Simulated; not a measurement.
# Ba3Bi3Na3, PBE: a self-consistent calculation at fixed positions

Program: an electronic-structure code (development build), plane waves with its own PAW datasets. The cell is disordered. It was generated, and needn't be a real material.

## Input

Lengths are in Å, energies in eV and positions fractional. Keys for the starting density, mixing and convergence are left out.

```yaml
crystal:
  lattice:
    - [6.490746, -2.060644, -0.48338]
    - [0.22197, 6.092213, -0.832905]
    - [0.863865, 0.498892, 8.611105]
  atoms:
    - { symbol: Ba, position: [0.958539, 0.994531, 0.161172] }
    - { symbol: Ba, position: [0.499746, 0.205679, 0.403272] }
    - { symbol: Ba, position: [0.347131, 0.63611, 0.153459] }
    - { symbol: Bi, position: [0.666267, 0.561456, 0.771934] }
    - { symbol: Na, position: [0.33919, 0.9642, 0.772135] }
    - { symbol: Na, position: [0.828072, 0.123531, 0.788007] }
    - { symbol: Na, position: [0.97662, 0.767596, 0.520541] }
    - { symbol: Bi, position: [0.224261, 0.443251, 0.672155] }
    - { symbol: Bi, position: [0.76702, 0.429762, 0.08582] }
kpoints:
  mp_grid: { grid: [3, 3, 2], shift: [0.5, 0.0, 0.5] }
magnetization:
  spin_polarized: false
scf:
  occupations: { method: fermi_dirac }
  lower_state_search: "off"
hamiltonian:
  pseudopotentials: { kind: paw }
  xc: pbe
basis:
  ecutwfc: 420
```

## Result

- Free energy: -59499.2141 eV per cell, -6611.0238 eV per atom (its zero depends on the PAW datasets)
- Energy extrapolated to zero smearing: -59499.0910 eV per cell
- Valence electrons: 102
- k-points at the start of the run: 9
- Spin: not polarised

Electrons near each atom are the smooth valence density's integral over a sphere (radii in Å: Ba 1.40, Bi 1.40, Na 1.40). The spheres may overlap, only waves up to 11 Å⁻¹ are summed, and the values aren't ionic charges.

| Atom | Electrons |
|---|---|
| Ba 1 | 7.40 |
| Ba 2 | 7.39 |
| Ba 3 | 7.37 |
| Bi 4 | 12.88 |
| Na 5 | 8.25 |
| Na 6 | 8.31 |
| Na 7 | 8.28 |
| Bi 8 | 12.87 |
| Bi 9 | 12.97 |

Long-wave Fourier components of the smooth valence density, as the integral over the cell of the density times exp(-iG·r), in electrons:

| h k l | d, Å | Re | Im |
|---|---|---|---|
| 0 0 1 | 8.644 | 4.34 | 17.4 |
| 1 0 0 | 6.601 | 0.03 | 8.50 |
| 0 1 0 | 5.933 | -15.8 | -2.14 |
| 1 0 -1 | 5.277 | -4.48 | 17.6 |
| 1 0 1 | 5.216 | 1.61 | 11.7 |
| 1 -1 0 | 5.108 | 2.71 | -9.87 |
| 0 1 -1 | 5.071 | -4.23 | 2.38 |
| 0 1 1 | 4.730 | -4.29 | -7.40 |
| 1 -1 1 | 4.507 | -10.7 | 6.26 |
| 0 0 2 | 4.322 | -20.3 | -17.1 |
| 1 -1 -1 | 4.296 | 1.54 | -0.91 |
| 1 1 0 | 3.941 | 12.4 | -1.32 |
| 1 1 -1 | 3.665 | 7.47 | -16.0 |
| 1 0 -2 | 3.636 | 14.0 | 14.3 |

This state isn't known to be the ground state.
